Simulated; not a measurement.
# SnTl2Cl6, a composed functional: a self-consistent calculation at fixed positions

Program: an electronic-structure code (development build), plane waves with its own PAW datasets. The cell is a known structure type with other elements put in, then strained and with its atoms displaced. It was generated, and needn't be a real material.

## Input

Lengths are in Å, energies in eV and positions fractional. Keys for the starting density, mixing and convergence are left out.

```yaml
crystal:
  lattice:
    - [0.021309, 4.909754, 5.01488]
    - [4.787255, 0.069386, 4.966802]
    - [4.919921, 4.994342, -0.06328]
  atoms:
    - { symbol: Sn, position: [0.491477, 0.500681, 0.510507] }
    - { symbol: Tl, position: [0.744286, 0.755072, 0.751095] }
    - { symbol: Tl, position: [0.248433, 0.253737, 0.251832] }
    - { symbol: Cl, position: [0.267279, 0.728072, 0.745382] }
    - { symbol: Cl, position: [0.745231, 0.254547, 0.741756] }
    - { symbol: Cl, position: [0.747607, 0.249594, 0.256647] }
    - { symbol: Cl, position: [0.258321, 0.746751, 0.255898] }
    - { symbol: Cl, position: [0.740738, 0.740174, 0.256664] }
    - { symbol: Cl, position: [0.256929, 0.259788, 0.73209] }
kpoints:
  mp_grid: { grid: [3, 3, 3], shift: [0.0, 0.0, 0.5] }
magnetization:
  spin_polarized: false
scf:
  occupations: { method: fermi_dirac }
  lower_state_search: "off"
hamiltonian:
  pseudopotentials: { kind: paw }
  xc:
    exchange: { pbe: { weight: 1.0, kappa: 1.13, mu: 0.162 } }
    correlation: { pbe: { weight: 1.0, beta: 0.0737 } }
basis:
  ecutwfc: 420
```

## Result

- Free energy: -35081.9001 eV per cell, -3897.9889 eV per atom (its zero depends on the PAW datasets)
- Energy extrapolated to zero smearing: -35081.9001 eV per cell
- Valence electrons: 82
- k-points at the start of the run: 14
- Spin: not polarised

Electrons near each atom are the smooth valence density's integral over a sphere (radii in Å: Sn 1.40, Tl 1.40, Cl 1.28). The spheres may overlap, only waves up to 11 Å⁻¹ are summed, and the values aren't ionic charges.

| Atom | Electrons |
|---|---|
| Sn 1 | 12.52 |
| Tl 2 | 11.09 |
| Tl 3 | 11.09 |
| Cl 4 | 6.31 |
| Cl 5 | 6.24 |
| Cl 6 | 6.22 |
| Cl 7 | 6.23 |
| Cl 8 | 6.22 |
| Cl 9 | 6.24 |

Long-wave Fourier components of the smooth valence density, as its integral over the cell times exp(-iG·r), in electrons:

| h k l | d, Å | Re | Im |
|---|---|---|---|
| 0 0 1 | 5.797 | -13.5 | 0.66 |
| 1 1 1 | 5.699 | -12.9 | 0.14 |
| 1 0 0 | 5.663 | -13.6 | -0.52 |
| 0 1 0 | 5.590 | -13.2 | -0.04 |
| 1 1 0 | 5.021 | 2.05 | 0.65 |
| 1 0 1 | 4.915 | 1.98 | -0.48 |
| 0 1 1 | 4.840 | 2.04 | -0.32 |
| 1 0 -1 | 3.525 | 16.5 | 2.03 |
| 0 1 -1 | 3.517 | 16.5 | 1.31 |
| 2 1 1 | 3.508 | 16.5 | -0.04 |
| 1 1 2 | 3.505 | 16.4 | -0.56 |
| 1 2 1 | 3.446 | 16.4 | -2.03 |
| 1 -1 0 | 3.396 | 16.2 | 2.37 |
| 1 1 -1 | 3.042 | -7.23 | -1.00 |

This state isn't known to be the ground state.
